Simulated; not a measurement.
# Mn10C4, a composed functional: a self-consistent calculation at fixed positions

Program: an electronic-structure code (development build), plane waves with its own PAW datasets. The cell is strained, with displaced atoms. It was generated, and needn't be a real material.

## Input

Lengths are in Å, energies in eV and positions fractional. Keys for the starting density, mixing and convergence are left out.

```yaml
crystal:
  lattice:
    - [-0.148713, 4.506766, -0.016941]
    - [6.033908, -2.442621, 0.008237]
    - [0.699261, -0.003542, -4.908692]
  atoms:
    - { symbol: Mn, position: [0.178972, 0.204163, 0.563545] }
    - { symbol: Mn, position: [0.01979, 0.813233, 0.906752] }
    - { symbol: Mn, position: [0.786773, 0.802773, 0.425044] }
    - { symbol: Mn, position: [0.00384, 0.19553, 0.058611] }
    - { symbol: Mn, position: [0.789477, 0.415485, 0.671203] }
    - { symbol: Mn, position: [0.389627, 0.535074, 0.79684] }
    - { symbol: Mn, position: [0.188801, 0.55692, 0.303915] }
    - { symbol: Mn, position: [0.614935, 0.455612, 0.196381] }
    - { symbol: Mn, position: [0.563642, 0.985222, 0.74382] }
    - { symbol: Mn, position: [0.394386, 0.993, 0.241065] }
    - { symbol: C, position: [0.401029, 0.225509, 0.90814] }
    - { symbol: C, position: [0.23366, 0.779031, 0.555627] }
    - { symbol: C, position: [0.578789, 0.767108, 0.081858] }
    - { symbol: C, position: [0.795834, 0.222032, 0.427784] }
kpoints:
  mp_grid: { grid: [5, 3, 4], shift: [0.5, 0.5, 0.0] }
magnetization:
  spin_polarized: false
scf:
  occupations: { method: fermi_dirac }
  lower_state_search: "off"
hamiltonian:
  pseudopotentials: { kind: paw }
  xc: { exchange: slater, correlation: pbe }
basis:
  ecutwfc: 420
```

## Result

- Free energy: -39103.5801 eV per cell, -2793.1129 eV per atom (its zero depends on the PAW datasets)
- Energy extrapolated to zero smearing: -39103.2868 eV per cell
- Valence electrons: 166
- k-points at the start of the run: 31
- Spin: not polarised

Electrons near each atom are the smooth valence density's integral over a sphere (radii in Å: Mn 1.40, C 1.06). The spheres may overlap, only waves up to 11 Å⁻¹ are summed, and the values aren't ionic charges.

| Atom | Electrons |
|---|---|
| Mn 1 | 15.48 |
| Mn 2 | 15.12 |
| Mn 3 | 15.19 |
| Mn 4 | 15.30 |
| Mn 5 | 15.62 |
| Mn 6 | 15.46 |
| Mn 7 | 15.60 |
| Mn 8 | 15.35 |
| Mn 9 | 15.70 |
| Mn 10 | 15.56 |
| C 11 | 4.07 |
| C 12 | 4.02 |
| C 13 | 3.96 |
| C 14 | 4.05 |

Long-wave Fourier components of the smooth valence density, as its integral over the cell times exp(-iG·r), in electrons:

| h k l | d, Å | Re | Im |
|---|---|---|---|
| 0 1 0 | 5.890 | -3.44 | -1.47 |
| 0 0 1 | 4.909 | -3.24 | 0.88 |
| 1 -1 0 | 4.298 | 5.44 | 1.80 |
| 1 0 0 | 4.115 | -3.27 | -3.36 |
| 0 1 1 | 4.064 | 5.72 | 2.21 |
| 0 1 -1 | 3.534 | -0.90 | -1.48 |
| 1 -1 -1 | 3.307 | 4.04 | -2.18 |
| 1 0 1 | 3.245 | -3.48 | -4.41 |
| 1 -1 1 | 3.165 | 0.53 | -1.99 |
| 1 0 -1 | 3.070 | 4.26 | -2.80 |
| 1 -2 0 | 3.059 | -14.1 | 0.06 |
| 0 2 0 | 2.945 | 10.8 | 7.56 |
| 1 1 0 | 2.868 | -2.93 | -5.77 |
| 1 -2 -1 | 2.728 | -18.5 | 3.75 |

This state isn't known to be the ground state.
